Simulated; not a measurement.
# Te10Hf2, PBE: a self-consistent calculation at fixed positions

Program: an electronic-structure code (development build), plane waves with its own PAW datasets. The cell is strained, with displaced atoms. It was generated, and needn't be a real material.

## Input

Lengths are in Å, energies in eV and positions fractional. Keys for the starting density, mixing and convergence are left out.

```yaml
crystal:
  lattice:
    - [3.86519, -0.002618, 0.003412]
    - [1.937369, -7.043746, 0.004395]
    - [-0.011787, 0.005096, -13.348238]
  atoms:
    - { symbol: Te, position: [0.664022, 0.686097, 0.768137] }
    - { symbol: Te, position: [0.389282, 0.297814, 0.264284] }
    - { symbol: Te, position: [0.13421, 0.600345, 0.567808] }
    - { symbol: Te, position: [0.742804, 0.447759, 0.075732] }
    - { symbol: Te, position: [0.82309, 0.441279, 0.429312] }
    - { symbol: Te, position: [0.197872, 0.582068, 0.927968] }
    - { symbol: Hf, position: [0.345961, 0.397202, 0.75936] }
    - { symbol: Hf, position: [0.62942, 0.632108, 0.243187] }
    - { symbol: Te, position: [0.978094, 0.141794, 0.857785] }
    - { symbol: Te, position: [0.028752, 0.915233, 0.346409] }
    - { symbol: Te, position: [0.121086, 0.864925, 0.144896] }
    - { symbol: Te, position: [0.88098, 0.115279, 0.654217] }
kpoints:
  mp_grid: { grid: [5, 3, 2], shift: [0.5, 0.0, 0.0] }
magnetization:
  spin_polarized: false
scf:
  occupations: { method: fermi_dirac }
  lower_state_search: "off"
hamiltonian:
  pseudopotentials: { kind: paw }
  xc: pbe
basis:
  ecutwfc: 420
```

## Result

- Free energy: -101244.2814 eV per cell, -8437.0235 eV per atom (its zero depends on the PAW datasets)
- Energy extrapolated to zero smearing: -101244.2296 eV per cell
- Valence electrons: 212
- k-points at the start of the run: 16
- Spin: not polarised

Electrons near each atom are the smooth valence density's integral over a sphere (radii in Å: Te 1.40, Hf 1.40). The spheres may overlap, only waves up to 11 Å⁻¹ are summed, and the values aren't ionic charges.

| Atom | Electrons |
|---|---|
| Te 1 | 14.23 |
| Te 2 | 14.10 |
| Te 3 | 14.14 |
| Te 4 | 14.23 |
| Te 5 | 14.15 |
| Te 6 | 14.23 |
| Hf 7 | 24.14 |
| Hf 8 | 24.17 |
| Te 9 | 14.12 |
| Te 10 | 14.09 |
| Te 11 | 14.22 |
| Te 12 | 14.08 |

Long-wave Fourier components of the smooth valence density, as its integral over the cell times exp(-iG·r), in electrons:

| h k l | d, Å | Re | Im |
|---|---|---|---|
| 0 0 1 | 13.348 | 4.16 | -0.76 |
| 0 1 0 | 7.042 | -54.2 | 5.82 |
| 0 0 2 | 6.674 | -56.0 | 6.49 |
| 0 1 -1 | 6.231 | -29.0 | 6.74 |
| 0 1 1 | 6.227 | 20.5 | -1.61 |
| 0 1 -2 | 4.846 | -6.87 | 3.46 |
| 0 1 2 | 4.842 | 9.79 | -0.28 |
| 0 0 3 | 4.449 | -7.78 | 0.51 |
| 0 1 -3 | 3.763 | 26.1 | -13.3 |
| 0 1 3 | 3.760 | -4.03 | -2.47 |
| 1 1 0 | 3.729 | 31.5 | -0.70 |
| 1 0 0 | 3.726 | 14.2 | 2.13 |
| 1 1 -1 | 3.593 | 35.2 | -2.93 |
| 1 0 -1 | 3.590 | -24.2 | -13.9 |

This state isn't known to be the ground state.
